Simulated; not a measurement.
# AgAl, a composed functional: a self-consistent calculation at fixed positions

Program: an electronic-structure code (development build), plane waves with its own PAW datasets. The cell is a known structure type with other elements put in, at an estimated volume. It was generated, and needn't be a real material.

## Input

Lengths are in Å, energies in eV and positions fractional. Keys for the starting density, mixing and convergence are left out.

```yaml
crystal:
  lattice:
    - [0.0, 2.589968, 2.589968]
    - [2.589968, 0.0, 2.589968]
    - [2.589968, 2.589968, 0.0]
  atoms:
    - { symbol: Ag, position: [0.5, 0.5, 0.5] }
    - { symbol: Al, position: [0.0, 0.0, 0.0] }
kpoints:
  mp_grid: { grid: [6, 6, 6], shift: [0.0, 0.0, 0.0] }
magnetization:
  spin_polarized: false
scf:
  occupations: { method: fermi_dirac }
  lower_state_search: "off"
hamiltonian:
  pseudopotentials: { kind: paw }
  xc: { exchange: r2scan, correlation: pbe }
basis:
  ecutwfc: 500
```

## Result

- Free energy: -8142.8799 eV per cell, -4071.4400 eV per atom (its zero depends on the PAW datasets)
- Energy extrapolated to zero smearing: -8142.8681 eV per cell
- Valence electrons: 22
- k-points at the start of the run: 16
- Spin: not polarised

Electrons near each atom are the smooth valence density's integral over a sphere (radii in Å: Ag 1.40, Al 1.40). The spheres may overlap, only waves up to 11 Å⁻¹ are summed, and the values aren't ionic charges.

| Atom | Electrons |
|---|---|
| Ag 1 | 18.34 |
| Al 2 | 2.17 |

Long-wave Fourier components of the smooth valence density, as its integral over the cell times exp(-iG·r), in electrons:

| h k l | d, Å | Re | Im |
|---|---|---|---|
| 0 0 1 | 2.991 | -12.1 | 0.00 |
| 0 1 0 | 2.991 | -12.1 | 0.00 |
| 1 0 0 | 2.991 | -12.1 | 0.00 |
| 1 1 1 | 2.991 | -12.1 | 0.00 |
| 0 1 1 | 2.590 | 11.3 | 0.00 |
| 1 0 1 | 2.590 | 11.3 | 0.00 |
| 1 1 0 | 2.590 | 11.3 | 0.00 |
| 0 1 -1 | 1.831 | 7.16 | 0.00 |
| 1 0 -1 | 1.831 | 7.16 | 0.00 |
| 1 1 2 | 1.831 | 7.16 | 0.00 |
| 1 2 1 | 1.831 | 7.16 | 0.00 |
| 1 -1 0 | 1.831 | 7.16 | 0.00 |
| 2 1 1 | 1.831 | 7.16 | 0.00 |
| 0 1 2 | 1.562 | -5.61 | 0.00 |

This state isn't known to be the ground state.
